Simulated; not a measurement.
# IrN2C2S2, a composed functional: a self-consistent calculation at fixed positions

Program: an electronic-structure code (development build), plane waves with its own PAW datasets. The cell is a known structure type with other elements put in, at an estimated volume. It was generated, and needn't be a real material.

## Input

Lengths are in Å, energies in eV and positions fractional. Keys for the starting density, mixing and convergence are left out.

```yaml
crystal:
  lattice:
    - [0.0, 3.87653398, 0.0]
    - [5.4103123, -1.93826649, 0.0]
    - [1.6431636, 0.0, -5.9867]
  atoms:
    - { symbol: Ir, position: [0.0, 0.0, 0.0] }
    - { symbol: "N", position: [0.8555, 0.711, 0.8277] }
    - { symbol: "N", position: [0.1445, 0.289, 0.1723] }
    - { symbol: C, position: [0.7535, 0.507, 0.7722] }
    - { symbol: C, position: [0.2465, 0.493, 0.2278] }
    - { symbol: S, position: [0.6257, 0.2514, 0.7279] }
    - { symbol: S, position: [0.3743, 0.7486, 0.2721] }
kpoints:
  mp_grid: { grid: [5, 4, 3], shift: [0.0, 0.5, 0.0] }
magnetization:
  spin_polarized: false
scf:
  occupations: { method: fermi_dirac }
  lower_state_search: "off"
hamiltonian:
  pseudopotentials: { kind: paw }
  xc: { exchange: rpbe, correlation: lyp }
basis:
  ecutwfc: 420
```

## Result

- Free energy: -15021.2397 eV per cell, -2145.8914 eV per atom (its zero depends on the PAW datasets)
- Energy extrapolated to zero smearing: -15021.1767 eV per cell
- Valence electrons: 47
- k-points at the start of the run: 30
- Spin: not polarised

Electrons near each atom are the smooth valence density's integral over a sphere (radii in Å: Ir 1.40, N 1.02, C 1.06, S 1.32). The spheres may overlap, only waves up to 11 Å⁻¹ are summed, and the values aren't ionic charges.

| Atom | Electrons |
|---|---|
| Ir 1 | 15.71 |
| N 2 | 5.19 |
| N 3 | 5.19 |
| C 4 | 4.91 |
| C 5 | 4.91 |
| S 6 | 5.98 |
| S 7 | 5.98 |

Long-wave Fourier components of the smooth valence density, as its integral over the cell times exp(-iG·r), in electrons:

| h k l | d, Å | Re | Im |
|---|---|---|---|
| 0 0 1 | 5.987 | 18.5 | 0.00 |
| 0 1 0 | 5.217 | 5.29 | 0.00 |
| 0 1 1 | 4.579 | 12.1 | 0.00 |
| 1 0 0 | 3.634 | 11.7 | 0.00 |
| 1 -1 0 | 3.634 | 11.7 | 0.00 |
| 0 1 -1 | 3.501 | 9.93 | 0.00 |
| 1 0 1 | 3.242 | -0.61 | 0.00 |
| 1 -1 -1 | 3.242 | -0.61 | 0.00 |
| 0 0 2 | 2.993 | -3.04 | 0.00 |
| 1 0 -1 | 2.987 | 24.9 | 0.00 |
| 1 -1 1 | 2.987 | 24.9 | 0.00 |
| 0 1 2 | 2.956 | 8.36 | 0.00 |
| 0 2 1 | 2.664 | 10.2 | 0.00 |
| 0 2 0 | 2.609 | 3.06 | 0.00 |

This state isn't known to be the ground state.
